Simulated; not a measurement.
# O8B4Cl2Y2, a composed functional: a self-consistent calculation at fixed positions

Program: an electronic-structure code (development build), plane waves with its own PAW datasets. The cell is a known structure type with other elements put in, at an estimated volume. It was generated, and needn't be a real material.

## Input

Lengths are in Å, energies in eV and positions fractional. Keys for the starting density, mixing and convergence are left out.

```yaml
crystal:
  lattice:
    - [4.139466, 0.0, 0.0]
    - [1.988218, 6.15896, 0.0]
    - [0.106497, 1.124982, 7.927968]
  atoms:
    - { symbol: O, position: [0.5232, 0.6249, 0.1813] }
    - { symbol: O, position: [0.4768, 0.3751, 0.8187] }
    - { symbol: B, position: [0.4369, 0.4376, 0.1923] }
    - { symbol: B, position: [0.5631, 0.5624, 0.8077] }
    - { symbol: O, position: [0.6348, 0.2359, 0.2072] }
    - { symbol: O, position: [0.3652, 0.7641, 0.7928] }
    - { symbol: B, position: [0.8375, 0.6491, 0.1466] }
    - { symbol: B, position: [0.1625, 0.3509, 0.8534] }
    - { symbol: O, position: [0.1009, 0.464, 0.1761] }
    - { symbol: O, position: [0.8991, 0.536, 0.8239] }
    - { symbol: O, position: [0.8383, 0.8465, 0.081] }
    - { symbol: O, position: [0.1617, 0.1535, 0.919] }
    - { symbol: Cl, position: [0.853, 0.79676, 0.45737] }
    - { symbol: Cl, position: [0.147, 0.20324, 0.54263] }
    - { symbol: "Y", position: [0.21524, 0.03111, 0.22261] }
    - { symbol: "Y", position: [0.78476, 0.96889, 0.77739] }
kpoints:
  mp_grid: { grid: [5, 3, 3], shift: [0.0, 0.0, 0.5] }
magnetization:
  spin_polarized: false
scf:
  occupations: { method: cold, width: 0.137 }
  lower_state_search: "off"
hamiltonian:
  pseudopotentials: { kind: paw }
  xc:
    exchange: { pbe: { weight: 1.0, kappa: 0.476, mu: 0.2198 } }
    correlation: lyp
basis:
  ecutwfc: 420
```

## Result

- Free energy: -15003.1086 eV per cell, -937.6943 eV per atom (its zero depends on the PAW datasets)
- Energy extrapolated to zero smearing: -15003.1086 eV per cell
- Valence electrons: 96
- k-points at the start of the run: 23
- Spin: not polarised

Electrons near each atom are the smooth valence density's integral over a sphere (radii in Å: O 0.95, B 1.15, Cl 1.28, Y 1.40). The spheres may overlap, only waves up to 11 Å⁻¹ are summed, and the values aren't ionic charges.

| Atom | Electrons |
|---|---|
| O 1 | 6.08 |
| O 2 | 6.08 |
| B 3 | 5.85 |
| B 4 | 5.85 |
| O 5 | 5.93 |
| O 6 | 5.93 |
| B 7 | 5.74 |
| B 8 | 5.74 |
| O 9 | 6.12 |
| O 10 | 6.12 |
| O 11 | 5.92 |
| O 12 | 5.92 |
| Cl 13 | 6.23 |
| Cl 14 | 6.23 |
| Y 15 | 8.61 |
| Y 16 | 8.61 |

Long-wave Fourier components of the smooth valence density, as its integral over the cell times exp(-iG·r), in electrons:

| h k l | d, Å | Re | Im |
|---|---|---|---|
| 0 0 1 | 7.928 | 19.0 | 0.00 |
| 0 1 0 | 6.098 | 2.04 | 0.00 |
| 0 1 1 | 5.199 | -5.98 | 0.00 |
| 0 1 -1 | 4.535 | -4.61 | 0.00 |
| 0 0 2 | 3.964 | -23.9 | 0.00 |
| 1 0 0 | 3.937 | 4.05 | 0.00 |
| 1 1 0 | 3.901 | -6.42 | 0.00 |
| 1 1 1 | 3.586 | 0.04 | 0.00 |
| 1 0 -1 | 3.571 | -0.80 | 0.00 |
| 0 1 2 | 3.560 | 7.80 | 0.00 |
| 1 0 1 | 3.484 | -3.70 | 0.00 |
| 1 1 -1 | 3.421 | 1.19 | 0.00 |
| 0 1 -2 | 3.129 | 3.72 | 0.00 |
| 0 2 0 | 3.049 | 0.54 | 0.00 |

This state isn't known to be the ground state.
